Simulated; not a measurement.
# Zn2C2O5, a composed functional: a self-consistent calculation at fixed positions

Program: an electronic-structure code (development build), plane waves with its own PAW datasets. The cell is a crystal's, with a point defect. It was generated, and needn't be a real material.

## Input

Lengths are in Å, energies in eV and positions fractional. Keys for the starting density, mixing and convergence are left out.

```yaml
crystal:
  lattice:
    - [4.440512, -0.056587, 0.010863]
    - [-2.269262, 4.033908, -0.003039]
    - [-2.224898, 1.366472, 4.943691]
  atoms:
    - { symbol: Zn, position: [0.993802, 0.986041, 0.991781] }
    - { symbol: Zn, position: [0.490918, 0.529402, 0.494951] }
    - { symbol: C, position: [0.256934, 0.739611, 0.762712] }
    - { symbol: C, position: [0.761558, 0.250326, 0.24879] }
    - { symbol: O, position: [0.552967, 0.776716, 0.74859] }
    - { symbol: O, position: [0.275441, 0.057364, 0.776122] }
    - { symbol: O, position: [0.452817, 0.241093, 0.274178] }
    - { symbol: O, position: [0.728071, 0.948994, 0.269872] }
    - { symbol: O, position: [0.052421, 0.558591, 0.256096] }
kpoints:
  mp_grid: { grid: [5, 5, 4], shift: [0.5, 0.0, 0.5] }
magnetization:
  spin_polarized: false
scf:
  occupations: { method: fermi_dirac, width: 0.0535 }
  lower_state_search: "off"
hamiltonian:
  pseudopotentials: { kind: paw }
  xc: { exchange: { rpw86: 0.75, rpbe: 0.25 }, correlation: lda }
basis:
  ecutwfc: 420
```

## Result

- Free energy: -10164.5493 eV per cell, -1129.3944 eV per atom (its zero depends on the PAW datasets)
- Energy extrapolated to zero smearing: -10164.5493 eV per cell
- Valence electrons: 62
- k-points at the start of the run: 50
- Spin: not polarised

Electrons near each atom are the smooth valence density's integral over a sphere (radii in Å: Zn 1.40, C 1.06, O 0.95). The spheres may overlap, only waves up to 11 Å⁻¹ are summed, and the values aren't ionic charges.

| Atom | Electrons |
|---|---|
| Zn 1 | 11.77 |
| Zn 2 | 11.90 |
| C 3 | 4.64 |
| C 4 | 5.27 |
| O 5 | 6.06 |
| O 6 | 5.85 |
| O 7 | 5.86 |
| O 8 | 6.03 |
| O 9 | 5.95 |

Long-wave Fourier components of the smooth valence density, as its integral over the cell times exp(-iG·r), in electrons:

| h k l | d, Å | Re | Im |
|---|---|---|---|
| 0 0 1 | 4.948 | -0.61 | -5.01 |
| 0 1 0 | 3.865 | 5.72 | 4.19 |
| 1 -1 -1 | 3.791 | 0.28 | -8.06 |
| 1 0 0 | 3.724 | -5.98 | -1.82 |
| 0 1 1 | 3.526 | 8.73 | 4.88 |
| 1 -1 0 | 3.475 | 11.9 | 1.93 |
| 1 0 -1 | 3.406 | 8.80 | 3.46 |
| 0 1 -1 | 2.720 | 23.6 | -5.16 |
| 1 -1 -2 | 2.692 | 18.7 | -0.42 |
| 1 0 1 | 2.676 | 23.9 | -3.69 |
| 0 0 2 | 2.474 | -7.27 | 5.13 |
| 0 1 2 | 2.386 | -2.96 | 2.61 |
| 1 -1 1 | 2.372 | -0.04 | 0.89 |
| 1 0 -2 | 2.344 | 3.22 | 1.57 |

This state isn't known to be the ground state.
